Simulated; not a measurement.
# Yb2Br4, LDA +U: a self-consistent calculation at fixed positions

Program: an electronic-structure code (development build), plane waves with its own PAW datasets. The cell is strained, with displaced atoms. It was generated, and needn't be a real material.

## Input

Lengths are in Å, energies in eV and positions fractional. Keys for the starting density, mixing and convergence are left out.

```yaml
crystal:
  lattice:
    - [6.653435, 0.060967, -0.076488]
    - [0.063725, 7.283647, 0.13138]
    - [-0.050415, 0.082847, 4.218995]
  atoms:
    - { symbol: Yb, position: [0.00401, 0.997845, 0.004739], spin: 1.0 }
    - { symbol: Yb, position: [0.508958, 0.501703, 0.505286], spin: 1.0 }
    - { symbol: Br, position: [0.265899, 0.341923, 0.99407] }
    - { symbol: Br, position: [0.730489, 0.655125, 0.007805] }
    - { symbol: Br, position: [0.754932, 0.156902, 0.505554] }
    - { symbol: Br, position: [0.236391, 0.841498, 0.496272] }
kpoints:
  mp_grid: { grid: [3, 3, 4], shift: [0.0, 0.5, 0.5] }
magnetization:
  spin_polarized: true
scf:
  occupations: { method: fermi_dirac, width: 0.0662 }
  lower_state_search: "off"
hamiltonian:
  pseudopotentials: { kind: paw }
  xc: lda
  hubbard:
    projectors: all-electron-ortho-atomic
    sites: [{ species: Yb, l: f, u_eff: 5.73 }]
basis:
  ecutwfc: 420
```

## Result

- Free energy: -37907.4642 eV per cell, -6317.9107 eV per atom (its zero depends on the PAW datasets)
- Energy extrapolated to zero smearing: -37907.4642 eV per cell
- Valence electrons: 76
- k-points at the start of the run: 18
- Spin: collinear, with every site's spin moment under 0.01 μB

Electrons near each atom are the smooth valence density's integral over a sphere (radii in Å: Yb 1.40, Br 1.40). The spheres may overlap, only waves up to 11 Å⁻¹ are summed, and the values aren't ionic charges.

| Atom | Electrons |
|---|---|
| Yb 1 | 22.09 |
| Yb 2 | 22.11 |
| Br 3 | 6.09 |
| Br 4 | 6.11 |
| Br 5 | 6.10 |
| Br 6 | 6.12 |

Long-wave Fourier components of the smooth valence density, as the integral over the cell of the density times exp(-iG·r), in electrons:

| h k l | d, Å | Re | Im |
|---|---|---|---|
| 0 1 0 | 7.279 | -0.09 | 0.48 |
| 1 0 0 | 6.651 | -0.61 | 0.67 |
| 1 1 0 | 4.956 | 41.5 | -1.46 |
| 1 -1 0 | 4.865 | 41.2 | -1.86 |
| 0 0 1 | 4.216 | -0.01 | 0.07 |
| 0 1 1 | 3.710 | 28.4 | -1.12 |
| 0 2 0 | 3.639 | 30.5 | 0.02 |
| 1 0 -1 | 3.600 | 34.8 | -0.36 |
| 0 1 -1 | 3.590 | 27.3 | 1.08 |
| 1 0 1 | 3.523 | 34.6 | -2.61 |
| 2 0 0 | 3.326 | 21.5 | -3.39 |
| 1 -1 -1 | 3.256 | 11.5 | 0.26 |
| 1 1 1 | 3.224 | -10.9 | 0.78 |
| 1 2 0 | 3.218 | 12.1 | 1.78 |

This state isn't known to be the ground state.
